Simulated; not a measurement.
# YGa4Ti2, PBE: a self-consistent calculation at fixed positions

Program: an electronic-structure code (development build), plane waves with its own PAW datasets. The cell is strained, with displaced atoms. It was generated, and needn't be a real material.

## Input

Lengths are in Å, energies in eV and positions fractional. Keys for the starting density, mixing and convergence are left out.

```yaml
crystal:
  lattice:
    - [-3.584082, 3.348418, 2.929642]
    - [3.332933, -3.393117, 2.676961]
    - [3.594091, 3.403125, -2.984349]
  atoms:
    - { symbol: "Y", position: [0.013929, 0.030049, 0.037572] }
    - { symbol: Ga, position: [0.298844, 0.292935, 0.590661] }
    - { symbol: Ga, position: [0.270725, 0.65367, 0.007617] }
    - { symbol: Ga, position: [0.694409, 0.717647, 0.396512] }
    - { symbol: Ga, position: [0.750695, 0.345379, 0.023362] }
    - { symbol: Ti, position: [0.724397, 0.233653, 0.49355] }
    - { symbol: Ti, position: [0.272116, 0.755633, 0.526549] }
kpoints:
  mp_grid: { grid: [4, 4, 4], shift: [0.5, 0.5, 0.0] }
magnetization:
  spin_polarized: false
scf:
  occupations: { method: fermi_dirac }
  lower_state_search: "off"
hamiltonian:
  pseudopotentials: { kind: paw }
  xc: pbe
basis:
  ecutwfc: 420
```

## Result

- Free energy: -23983.1736 eV per cell, -3426.1677 eV per atom (its zero depends on the PAW datasets)
- Energy extrapolated to zero smearing: -23983.0826 eV per cell
- Valence electrons: 87
- k-points at the start of the run: 32
- Spin: not polarised

Electrons near each atom are the smooth valence density's integral over a sphere (radii in Å: Y 1.40, Ga 1.40, Ti 1.40). The spheres may overlap, only waves up to 11 Å⁻¹ are summed, and the values aren't ionic charges.

| Atom | Electrons |
|---|---|
| Y 1 | 8.95 |
| Ga 2 | 12.13 |
| Ga 3 | 12.16 |
| Ga 4 | 12.14 |
| Ga 5 | 12.12 |
| Ti 6 | 10.82 |
| Ti 7 | 10.83 |

Long-wave Fourier components of the smooth valence density, as its integral over the cell times exp(-iG·r), in electrons:

| h k l | d, Å | Re | Im |
|---|---|---|---|
| 0 0 1 | 4.832 | -7.68 | -3.55 |
| 1 -1 0 | 4.823 | -6.81 | 3.70 |
| 1 0 -1 | 4.547 | -0.03 | 1.25 |
| 0 1 -1 | 4.339 | -11.0 | -0.14 |
| 1 0 0 | 4.272 | -3.62 | -0.73 |
| 0 1 0 | 4.167 | -8.57 | -1.20 |
| 1 -1 -1 | 3.453 | -9.88 | 2.04 |
| 1 -1 1 | 3.375 | -8.84 | -0.92 |
| 1 0 -2 | 2.800 | 15.9 | 0.71 |
| 1 1 -1 | 2.795 | 24.4 | -2.08 |
| 2 -1 -1 | 2.778 | 11.8 | 0.46 |
| 0 1 -2 | 2.729 | 8.70 | -2.26 |
| 2 -1 0 | 2.692 | 11.8 | -2.04 |
| 1 -2 1 | 2.637 | 11.0 | -3.23 |

This state isn't known to be the ground state.
